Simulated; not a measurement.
# LaH2, PBE: a self-consistent calculation at fixed positions

Program: an electronic-structure code (development build), plane waves with its own PAW datasets. The cell is a known structure type with other elements put in, at an estimated volume. It was generated, and needn't be a real material.

## Input

Lengths are in Å, energies in eV and positions fractional. Keys for the starting density, mixing and convergence are left out.

```yaml
crystal:
  lattice:
    - [0.0, 2.693682, 2.693682]
    - [2.693682, 0.0, 2.693682]
    - [2.693682, 2.693682, 0.0]
  atoms:
    - { symbol: La, position: [0.0, 0.0, 0.0] }
    - { symbol: H, position: [0.25, 0.25, 0.25] }
    - { symbol: H, position: [0.75, 0.75, 0.75] }
kpoints:
  mp_grid: { grid: [6, 6, 6], shift: [0.0, 0.0, 0.0] }
magnetization:
  spin_polarized: false
scf:
  occupations: { method: fermi_dirac }
  lower_state_search: "off"
hamiltonian:
  pseudopotentials: { kind: paw }
  xc: pbe
basis:
  ecutwfc: 420
```

## Result

- Free energy: -6283.5316 eV per cell, -2094.5105 eV per atom (its zero depends on the PAW datasets)
- Energy extrapolated to zero smearing: -6283.5221 eV per cell
- Valence electrons: 13
- k-points at the start of the run: 16
- Spin: not polarised

Electrons near each atom are the smooth valence density's integral over a sphere (radii in Å: La 1.40, H 0.66). The spheres may overlap, only waves up to 11 Å⁻¹ are summed, and the values aren't ionic charges.

| Atom | Electrons |
|---|---|
| La 1 | 8.29 |
| H 2 | 0.71 |
| H 3 | 0.71 |

Long-wave Fourier components of the smooth valence density, as its integral over the cell times exp(-iG·r), in electrons:

| h k l | d, Å | Re | Im |
|---|---|---|---|
| 0 0 1 | 3.110 | 4.24 | 0.00 |
| 0 1 0 | 3.110 | 4.24 | 0.00 |
| 1 0 0 | 3.110 | 4.24 | 0.00 |
| 1 1 1 | 3.110 | 4.24 | 0.00 |
| 0 1 1 | 2.694 | 1.89 | 0.00 |
| 1 0 1 | 2.694 | 1.89 | 0.00 |
| 1 1 0 | 2.694 | 1.89 | 0.00 |
| 1 2 1 | 1.905 | 2.11 | 0.00 |
| 2 1 1 | 1.905 | 2.11 | 0.00 |
| 0 1 -1 | 1.905 | 2.11 | 0.00 |
| 1 0 -1 | 1.905 | 2.11 | 0.00 |
| 1 1 2 | 1.905 | 2.11 | 0.00 |
| 1 -1 0 | 1.905 | 2.11 | 0.00 |
| 0 1 2 | 1.624 | 0.40 | 0.00 |

This state isn't known to be the ground state.
